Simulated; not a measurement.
# Sb2Te2Ca, PBE0: a self-consistent calculation at fixed positions

Program: an electronic-structure code (development build), plane waves with its own PAW datasets. The cell is a known structure type with other elements put in, then strained and with its atoms displaced. It was generated, and needn't be a real material.

## Input

Lengths are in Å, energies in eV and positions fractional. Keys for the starting density, mixing and convergence are left out.

```yaml
crystal:
  lattice:
    - [2.070827, 3.578626, -0.007782]
    - [-2.064633, 3.57505, 0.000964]
    - [-0.022905, -2.393938, 9.85964]
  atoms:
    - { symbol: Sb, position: [0.395995, 0.365091, 0.182647] }
    - { symbol: Sb, position: [0.610224, 0.606131, 0.817333] }
    - { symbol: Te, position: [0.795557, 0.799052, 0.353214] }
    - { symbol: Te, position: [0.228179, 0.198346, 0.649251] }
    - { symbol: Ca, position: [0.0239, 0.991479, 0.006529] }
kpoints:
  mp_grid: { grid: [4, 4, 1], shift: [0, 0, 0] }
magnetization:
  spin_polarized: false
scf:
  occupations: { method: fermi_dirac }
hamiltonian:
  pseudopotentials: { kind: paw }
  xc: pbe0
basis:
  ecutwfc: 420
```

## Result

The hybrid ran on the mesh above. Its free energy and density were then corrected to a 5×5×2 mesh, by adding the change that a PBE run showed between the two meshes.

- Free energy: -28759.3430 eV per cell, -5751.8686 eV per atom (its zero depends on the PAW datasets)
- Valence electrons: 72
- k-points at the start of the run: 10
- Spin: not polarised

Electrons near each atom are the smooth valence density's integral over a sphere (radii in Å: Sb 1.40, Te 1.40, Ca 1.40). The spheres may overlap, only waves up to 11 Å⁻¹ are summed, and the values aren't ionic charges.

| Atom | Electrons |
|---|---|
| Sb 1 | 13.22 |
| Sb 2 | 13.17 |
| Te 3 | 13.99 |
| Te 4 | 13.99 |
| Ca 5 | 8.61 |

Long-wave Fourier components of the smooth valence density, as its integral over the cell times exp(-iG·r), in electrons:

| h k l | d, Å | Re | Im |
|---|---|---|---|
| 0 0 1 | 9.857 | 2.84 | -0.25 |
| 0 0 2 | 4.929 | -15.4 | -0.53 |
| 1 0 0 | 3.555 | -4.98 | -1.00 |
| 0 1 0 | 3.553 | -1.55 | -0.95 |
| 1 1 -1 | 3.552 | -8.20 | -1.70 |
| 1 0 -1 | 3.486 | -7.97 | 0.46 |
| 0 1 -1 | 3.475 | -7.22 | 0.84 |
| 1 1 0 | 3.475 | -9.12 | 0.74 |
| 0 0 3 | 3.286 | 6.54 | -1.19 |
| 0 1 1 | 3.224 | -0.01 | -1.51 |
| 1 1 -2 | 3.222 | 4.72 | -1.96 |
| 1 0 1 | 3.218 | 2.09 | -1.89 |
| 1 0 -2 | 3.071 | 40.1 | -1.73 |
| 1 1 1 | 3.058 | 40.1 | -0.87 |

This state isn't known to be the ground state.
